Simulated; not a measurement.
# N8Be4Si4, PBE: a self-consistent calculation at fixed positions

Program: an electronic-structure code (development build), plane waves with its own PAW datasets. The cell is strained, with displaced atoms. It was generated, and needn't be a real material.

## Input

Lengths are in Å, energies in eV and positions fractional. Keys for the starting density, mixing and convergence are left out.

```yaml
crystal:
  lattice:
    - [4.989791, 0.101579, -0.211471]
    - [0.117294, 6.085231, -0.071435]
    - [-0.198596, -0.058098, 4.518247]
  atoms:
    - { symbol: "N", position: [0.063694, 0.124462, 0.374806] }
    - { symbol: "N", position: [0.934174, 0.870247, 0.866136] }
    - { symbol: "N", position: [0.420369, 0.635616, 0.881363] }
    - { symbol: "N", position: [0.574145, 0.361955, 0.383407] }
    - { symbol: Be, position: [0.087294, 0.622472, 0.99647] }
    - { symbol: Be, position: [0.919497, 0.367688, 0.511938] }
    - { symbol: Be, position: [0.426275, 0.13718, 0.489619] }
    - { symbol: Be, position: [0.59401, 0.882798, 0.024885] }
    - { symbol: "N", position: [0.077123, 0.63526, 0.367834] }
    - { symbol: "N", position: [0.929229, 0.375584, 0.880439] }
    - { symbol: "N", position: [0.434059, 0.115404, 0.856703] }
    - { symbol: "N", position: [0.587907, 0.872377, 0.381122] }
    - { symbol: Si, position: [0.078084, 0.117908, 0.98906] }
    - { symbol: Si, position: [0.925591, 0.885299, 0.482971] }
    - { symbol: Si, position: [0.42086, 0.626679, 0.50545] }
    - { symbol: Si, position: [0.598755, 0.368958, 0.004603] }
kpoints:
  mp_grid: { grid: [4, 3, 4], shift: [0.5, 0.0, 0.0] }
magnetization:
  spin_polarized: false
scf:
  occupations: { method: fermi_dirac }
  lower_state_search: "off"
hamiltonian:
  pseudopotentials: { kind: paw }
  xc: pbe
basis:
  ecutwfc: 420
```

## Result

- Free energy: -6002.9754 eV per cell, -375.1860 eV per atom (its zero depends on the PAW datasets)
- Energy extrapolated to zero smearing: -6002.9754 eV per cell
- Valence electrons: 64
- k-points at the start of the run: 24
- Spin: not polarised

Electrons near each atom are the smooth valence density's integral over a sphere (radii in Å: N 1.02, Be 1.31, Si 1.40). The spheres may overlap, only waves up to 11 Å⁻¹ are summed, and the values aren't ionic charges.

| Atom | Electrons |
|---|---|
| N 1 | 5.29 |
| N 2 | 5.27 |
| N 3 | 5.20 |
| N 4 | 5.26 |
| Be 5 | 3.44 |
| Be 6 | 3.28 |
| Be 7 | 3.45 |
| Be 8 | 3.38 |
| N 9 | 5.24 |
| N 10 | 5.27 |
| N 11 | 5.14 |
| N 12 | 5.28 |
| Si 13 | 5.23 |
| Si 14 | 5.82 |
| Si 15 | 5.20 |
| Si 16 | 5.03 |

Long-wave Fourier components of the smooth valence density, as the integral over the cell of the density times exp(-iG·r), in electrons:

| h k l | d, Å | Re | Im |
|---|---|---|---|
| 0 1 0 | 6.080 | 1.10 | 0.32 |
| 1 0 0 | 4.973 | 0.57 | 0.58 |
| 0 0 1 | 4.505 | -0.44 | 0.23 |
| 1 1 0 | 3.923 | 2.64 | 0.74 |
| 1 -1 0 | 3.780 | 0.79 | 0.17 |
| 0 1 -1 | 3.659 | -0.76 | -1.53 |
| 0 1 1 | 3.582 | -0.51 | -1.02 |
| 1 0 1 | 3.205 | 0.93 | -0.85 |
| 1 1 -1 | 3.086 | -0.59 | -1.10 |
| 0 2 0 | 3.040 | -1.34 | 0.07 |
| 1 -1 -1 | 2.971 | -1.29 | 0.25 |
| 1 1 1 | 2.846 | 0.41 | -1.66 |
| 1 -1 1 | 2.825 | -0.50 | -0.53 |
| 1 2 0 | 2.639 | -13.1 | 0.15 |

This state isn't known to be the ground state.
